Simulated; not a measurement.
# Cl4Be2, r2SCAN: a self-consistent calculation at fixed positions

Program: an electronic-structure code (development build), plane waves with its own PAW datasets. The cell is strained, with displaced atoms. It was generated, and needn't be a real material. It carries a charge of +2 e.

## Input

Lengths are in Å, energies in eV and positions fractional. Keys for the starting density, mixing and convergence are left out.

```yaml
crystal:
  lattice:
    - [0.075676, 0.00851, 5.294488]
    - [5.424047, 0.1036, 0.076516]
    - [2.770307, 4.95639, -2.601003]
  atoms:
    - { symbol: Cl, position: [0.10897, 0.095678, 0.213323] }
    - { symbol: Cl, position: [0.87583, 0.910323, 0.778174] }
    - { symbol: Cl, position: [0.389895, 0.31448, 0.78664] }
    - { symbol: Cl, position: [0.649483, 0.647171, 0.271844] }
    - { symbol: Be, position: [0.237582, 0.996865, 0.987411] }
    - { symbol: Be, position: [0.741706, 0.020671, 0.000222] }
kpoints:
  mp_grid: { grid: [4, 4, 4], shift: [0.5, 0.0, 0.0] }
magnetization:
  spin_polarized: false
scf:
  occupations: { method: fermi_dirac }
  lower_state_search: "off"
hamiltonian:
  pseudopotentials: { kind: paw }
  xc: r2scan
total_charge: 2
basis:
  ecutwfc: 500
```

## Result

- Free energy: -4528.6686 eV per cell, -754.7781 eV per atom (its zero depends on the PAW datasets)
- Energy extrapolated to zero smearing: -4528.5207 eV per cell
- Valence electrons: 30
- k-points at the start of the run: 32
- Spin: not polarised

Electrons near each atom are the smooth valence density's integral over a sphere (radii in Å: Cl 1.28, Be 1.31). The spheres may overlap, only waves up to 11 Å⁻¹ are summed, and the values aren't ionic charges.

| Atom | Electrons |
|---|---|
| Cl 1 | 6.02 |
| Cl 2 | 6.01 |
| Cl 3 | 6.10 |
| Cl 4 | 5.89 |
| Be 5 | 2.17 |
| Be 6 | 2.39 |

Long-wave Fourier components of the smooth valence density, as the integral over the cell of the density times exp(-iG·r), in electrons:

| h k l | d, Å | Re | Im |
|---|---|---|---|
| 0 0 1 | 4.906 | 4.80 | 0.07 |
| 0 1 1 | 4.823 | 6.99 | -0.64 |
| 0 1 0 | 4.668 | 5.49 | -0.94 |
| 1 0 0 | 4.663 | 0.66 | 1.22 |
| 1 0 -1 | 4.654 | 0.45 | -0.24 |
| 1 1 0 | 3.841 | -0.15 | 0.15 |
| 1 -1 -1 | 3.734 | 1.29 | 0.19 |
| 1 1 1 | 3.068 | -12.7 | 0.94 |
| 1 -1 -2 | 3.008 | -12.5 | -0.88 |
| 1 1 -1 | 2.983 | 13.0 | 1.20 |
| 1 -1 0 | 2.936 | 12.6 | -1.13 |
| 0 1 2 | 2.849 | -1.76 | -1.11 |
| 1 0 1 | 2.785 | 0.99 | -1.49 |
| 1 0 -2 | 2.779 | 1.07 | 0.97 |

This state isn't known to be the ground state.
